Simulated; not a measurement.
# Zn2Ce2, PBE +U: a self-consistent calculation at fixed positions

Program: an electronic-structure code (development build), plane waves with its own PAW datasets. The cell matches entry 9008826 of the Crystallography Open Database, at 0.992 times its volume per atom.

## Input

Lengths are in Å, energies in eV and positions fractional. Keys for the starting density, mixing and convergence are left out.

```yaml
crystal:
  lattice:
    - [3.69035138, 0.0, 3.69035138]
    - [0.0, 3.69035138, 0.0]
    - [3.69035138, 0.0, -3.69035138]
  atoms:
    - { symbol: Zn, position: [0.0, 0.0, 0.0] }
    - { symbol: Zn, position: [0.5, 0.0, 0.5] }
    - { symbol: Ce, position: [0.0, 0.5, 0.5] }
    - { symbol: Ce, position: [0.5, 0.5, 0.0] }
kpoints:
  mp_grid: { grid: [4, 5, 4], shift: [0.0, 0.5, 0.0] }
magnetization:
  spin_polarized: true
scf:
  occupations: { method: gaussian, width: 0.2926 }
hamiltonian:
  pseudopotentials: { kind: paw }
  xc: pbe
  hubbard: { projectors: atomic, sites: [{ species: Ce, l: f, u_eff: 2.21 }] }
basis:
  ecutwfc: 420
```

## Result

- Free energy: -19789.2024 eV per cell, -4947.3006 eV per atom (its zero depends on the PAW datasets)
- Energy extrapolated to zero smearing: -19789.1072 eV per cell
- Valence electrons: 48
- k-points at the start of the run: 42 (the crystal's symmetry wasn't imposed)
- Spin: collinear
- Total spin moment of the cell: about 0.0 μB

Electrons near each atom are the smooth valence density's integral over a sphere (radii in Å: Zn 1.40, Ce 1.40). The spheres may overlap, only waves up to 11 Å⁻¹ are summed, and the values aren't ionic charges. The spin moments are the program's own, from other spheres that don't overlap.

| Atom | Electrons | Spin moment, μB |
|---|---|---|
| Zn 1 | 11.22 | 0.00 |
| Zn 2 | 11.22 | 0.00 |
| Ce 3 | 9.31 | -0.99 |
| Ce 4 | 9.31 | 0.99 |

Long-wave Fourier components of the smooth valence density, as its integral over the cell times exp(-iG·r), in electrons:

| h k l | d, Å | Re | Im |
|---|---|---|---|
| 0 1 0 | 3.690 | 6.48 | 0.00 |
| 1 0 1 | 3.690 | 6.49 | 0.00 |
| 1 0 -1 | 3.690 | 6.48 | 0.00 |
| 0 0 2 | 2.610 | 22.4 | 0.00 |
| 1 1 1 | 2.610 | 22.4 | 0.00 |
| 1 1 -1 | 2.610 | 22.4 | 0.00 |
| 1 -1 1 | 2.610 | 22.4 | 0.00 |
| 1 -1 -1 | 2.610 | 22.4 | 0.00 |
| 2 0 0 | 2.610 | 22.4 | 0.00 |
| 0 1 2 | 2.131 | 9.16 | 0.00 |
| 0 1 -2 | 2.131 | 9.16 | 0.00 |
| 2 1 0 | 2.131 | 9.16 | 0.00 |
| 2 -1 0 | 2.131 | 9.16 | 0.00 |
| 0 2 0 | 1.845 | 13.9 | 0.00 |

This state isn't known to be the ground state. An open f shell has many self-consistent states, and a run often ends in a higher one.
